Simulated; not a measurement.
# SeBi2O2, a composed functional: a self-consistent calculation at fixed positions

Program: an electronic-structure code (development build), plane waves with its own PAW datasets. The cell is strained, with displaced atoms. It was generated, and needn't be a real material.

## Input

Lengths are in Å, energies in eV and positions fractional. Keys for the starting density, mixing and convergence are left out.

```yaml
crystal:
  lattice:
    - [0.010808, 3.900014, 0.089873]
    - [3.868692, 0.010808, 0.018232]
    - [1.911136, 1.814365, -6.277777]
  atoms:
    - { symbol: Se, position: [0.987243, 0.044215, 0.971715] }
    - { symbol: Bi, position: [0.357615, 0.346321, 0.333103] }
    - { symbol: Bi, position: [0.608395, 0.613506, 0.736417] }
    - { symbol: O, position: [0.47066, 0.911417, 0.978016] }
    - { symbol: O, position: [0.042731, 0.534034, 0.996073] }
kpoints:
  mp_grid: { grid: [5, 5, 3], shift: [0.5, 0.5, 0.5] }
magnetization:
  spin_polarized: false
scf:
  occupations: { method: fermi_dirac }
  lower_state_search: "off"
hamiltonian:
  pseudopotentials: { kind: paw }
  xc: { exchange: r2scan, correlation: pbe }
basis:
  ecutwfc: 500
```

## Result

- Free energy: -31426.6232 eV per cell, -6285.3246 eV per atom (its zero depends on the PAW datasets)
- Energy extrapolated to zero smearing: -31426.5939 eV per cell
- Valence electrons: 58
- k-points at the start of the run: 38
- Spin: not polarised

Electrons near each atom are the smooth valence density's integral over a sphere (radii in Å: Se 1.40, Bi 1.40, O 0.95). The spheres may overlap, only waves up to 11 Å⁻¹ are summed, and the values aren't ionic charges.

| Atom | Electrons |
|---|---|
| Se 1 | 15.53 |
| Bi 2 | 12.60 |
| Bi 3 | 12.67 |
| O 4 | 5.75 |
| O 5 | 5.75 |

Long-wave Fourier components of the smooth valence density, as the integral over the cell of the density times exp(-iG·r), in electrons:

| h k l | d, Å | Re | Im |
|---|---|---|---|
| 0 0 1 | 6.327 | 17.9 | 5.01 |
| 1 0 0 | 3.773 | -1.38 | -2.67 |
| 0 1 0 | 3.709 | -1.54 | -1.34 |
| 0 1 1 | 3.690 | 1.40 | 3.75 |
| 1 0 1 | 3.678 | 3.09 | 1.37 |
| 0 0 2 | 3.163 | 6.94 | 11.0 |
| 1 0 -1 | 2.929 | 23.2 | 1.85 |
| 0 1 -1 | 2.864 | 21.8 | 2.80 |
| 0 1 2 | 2.838 | 22.6 | 0.35 |
| 1 0 2 | 2.800 | 23.0 | -3.11 |
| 1 1 1 | 2.753 | 17.6 | -1.37 |
| 1 -1 0 | 2.738 | 15.5 | 5.15 |
| 1 1 0 | 2.560 | 2.40 | -2.94 |
| 1 -1 -1 | 2.537 | -1.04 | 3.35 |

This state isn't known to be the ground state.
